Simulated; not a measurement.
# B3N6LiSr4, PBE: a self-consistent calculation at fixed positions

Program: an electronic-structure code (development build), plane waves with its own PAW datasets. The cell is a slab in vacuum. It was generated, and needn't be a real material.

## Input

Lengths are in Å, energies in eV and positions fractional. Keys for the starting density, mixing and convergence are left out.

```yaml
crystal:
  lattice:
    - [6.318497, 0.0, 0.0]
    - [-1.71331, 5.993379, 0.0]
    - [0.0, 0.0, 17.334376]
  atoms:
    - { symbol: B, position: [0.217398, 0.830788, 0.101361] }
    - { symbol: B, position: [0.978148, 0.114622, 0.238246] }
    - { symbol: B, position: [0.694077, 0.366073, 0.096239] }
    - { symbol: "N", position: [0.075309, 0.910777, 0.0399] }
    - { symbol: "N", position: [0.818762, 0.940693, 0.237957] }
    - { symbol: "N", position: [0.30224, 0.73251, 0.156047] }
    - { symbol: "N", position: [0.17992, 0.286432, 0.231758] }
    - { symbol: "N", position: [0.782056, 0.21834, 0.042198] }
    - { symbol: "N", position: [0.603565, 0.411076, 0.150908] }
    - { symbol: Li, position: [0.488806, 0.584183, 0.233697] }
    - { symbol: Sr, position: [0.186175, 0.329857, 0.103009] }
    - { symbol: Sr, position: [0.447937, 0.099881, 0.231032] }
    - { symbol: Sr, position: [0.97073, 0.60457, 0.241025] }
    - { symbol: Sr, position: [0.703099, 0.814873, 0.101188] }
kpoints:
  mp_grid: { grid: [3, 3, 1], shift: [0.5, 0.5, 0.0] }
magnetization:
  spin_polarized: false
scf:
  occupations: { method: fermi_dirac }
  lower_state_search: "off"
hamiltonian:
  pseudopotentials: { kind: paw }
  xc: pbe
basis:
  ecutwfc: 420
```

## Result

- Free energy: -17158.4878 eV per cell, -1225.6063 eV per atom (its zero depends on the PAW datasets)
- Energy extrapolated to zero smearing: -17158.4181 eV per cell
- Valence electrons: 82
- k-points at the start of the run: 5
- Spin: not polarised

Electrons near each atom are the smooth valence density's integral over a sphere (radii in Å: B 1.15, N 1.02, Li 1.40, Sr 1.40). The spheres may overlap, only waves up to 11 Å⁻¹ are summed, and the values aren't ionic charges.

| Atom | Electrons |
|---|---|
| B 1 | 3.92 |
| B 2 | 4.46 |
| B 3 | 4.58 |
| N 4 | 4.67 |
| N 5 | 5.17 |
| N 6 | 5.18 |
| N 7 | 5.09 |
| N 8 | 4.71 |
| N 9 | 5.38 |
| Li 10 | 2.98 |
| Sr 11 | 8.22 |
| Sr 12 | 8.24 |
| Sr 13 | 8.11 |
| Sr 14 | 8.16 |

Long-wave Fourier components of the smooth valence density, as its integral over the cell times exp(-iG·r), in electrons:

| h k l | d, Å | Re | Im |
|---|---|---|---|
| 0 0 1 | 17.334 | 39.0 | -60.5 |
| 0 0 2 | 8.667 | -20.3 | -41.9 |
| 1 0 0 | 6.075 | 4.69 | 0.17 |
| 0 1 0 | 5.993 | 2.68 | -2.53 |
| 0 0 3 | 5.778 | -17.2 | 0.84 |
| 1 0 1 | 5.733 | 0.65 | 0.04 |
| 1 0 -1 | 5.733 | 3.91 | 2.88 |
| 0 1 1 | 5.664 | 0.52 | -1.13 |
| 0 1 -1 | 5.664 | 3.31 | -1.06 |
| 1 -1 0 | 5.010 | 4.29 | 0.36 |
| 1 0 2 | 4.975 | 1.48 | 6.19 |
| 1 0 -2 | 4.975 | 3.02 | 1.66 |
| 0 1 2 | 4.930 | 2.77 | 2.03 |
| 0 1 -2 | 4.930 | 2.37 | -1.73 |

This state isn't known to be the ground state.
